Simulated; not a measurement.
# Cu5Ce, PBE: a self-consistent calculation at fixed positions

Program: an electronic-structure code (development build), plane waves with its own PAW datasets. The cell matches entry 1540248 of the Crystallography Open Database, at 1.046 times its volume per atom.

## Input

Lengths are in Å, energies in eV and positions fractional. Keys for the starting density, mixing and convergence are left out.

```yaml
crystal:
  lattice:
    - [5.22540807, 0.0, 0.0]
    - [-2.61270404, 4.52533334, 0.0]
    - [0.0, 0.0, 4.16976803]
  atoms:
    - { symbol: Cu, position: [0.3333, 0.6667, 0.0], spin: 1.0 }
    - { symbol: Cu, position: [0.6666, 0.3333, 0.0], spin: -1.0 }
    - { symbol: Cu, position: [0.5, 0.0, 0.5], spin: 1.0 }
    - { symbol: Cu, position: [0.5, 0.5, 0.5], spin: -1.0 }
    - { symbol: Cu, position: [0.0, 0.5, 0.5], spin: 1.0 }
    - { symbol: Ce, position: [0.0, 0.0, 0.0], spin: -1.0 }
kpoints:
  mp_grid: { grid: [4, 4, 4], shift: [0.0, 0.0, 0.5] }
magnetization:
  spin_polarized: true
scf:
  occupations: { method: fermi_dirac, width: 0.0263 }
hamiltonian:
  pseudopotentials: { kind: paw }
  xc: pbe
basis:
  ecutwfc: 420
```

## Result

- Free energy: -39701.9623 eV per cell, -6616.9937 eV per atom (its zero depends on the PAW datasets)
- Energy extrapolated to zero smearing: -39701.9485 eV per cell
- Valence electrons: 107
- k-points at the start of the run: 20
- Spin: collinear
- Total spin moment of the cell: about -0.7 μB

Electrons near each atom are the smooth valence density's integral over a sphere (radii in Å: Cu 1.40, Ce 1.40). The spheres may overlap, only waves up to 11 Å⁻¹ are summed, and the values aren't ionic charges. The spin moments are the program's own, from other spheres that don't overlap.

| Atom | Electrons | Spin moment, μB |
|---|---|---|
| Cu 1 | 18.63 | 0.00 |
| Cu 2 | 18.63 | 0.00 |
| Cu 3 | 18.64 | 0.00 |
| Cu 4 | 18.65 | 0.00 |
| Cu 5 | 18.65 | 0.00 |
| Ce 6 | 9.15 | -0.66 |

Long-wave Fourier components of the smooth valence density, as its integral over the cell times exp(-iG·r), in electrons:

| h k l | d, Å | Re | Im |
|---|---|---|---|
| 1 -1 0 | 4.525 | -26.0 | -0.01 |
| 1 0 0 | 4.525 | -26.0 | -0.01 |
| 0 1 0 | 4.525 | -26.0 | 0.00 |
| 0 0 1 | 4.170 | -9.32 | 0.00 |
| 1 -1 1 | 3.067 | 4.73 | 0.00 |
| 1 -1 -1 | 3.067 | 4.73 | 0.00 |
| 1 0 1 | 3.067 | 4.73 | 0.00 |
| 1 0 -1 | 3.067 | 4.73 | 0.00 |
| 0 1 1 | 3.067 | 4.74 | 0.00 |
| 0 1 -1 | 3.067 | 4.74 | 0.00 |
| 2 -1 0 | 2.613 | 17.0 | 0.02 |
| 1 -2 0 | 2.613 | 17.0 | 0.01 |
| 1 1 0 | 2.613 | 17.0 | 0.01 |
| 2 -2 0 | 2.263 | 27.2 | -0.01 |

This state isn't known to be the ground state. An open f shell has many self-consistent states, and a run often ends in a higher one.
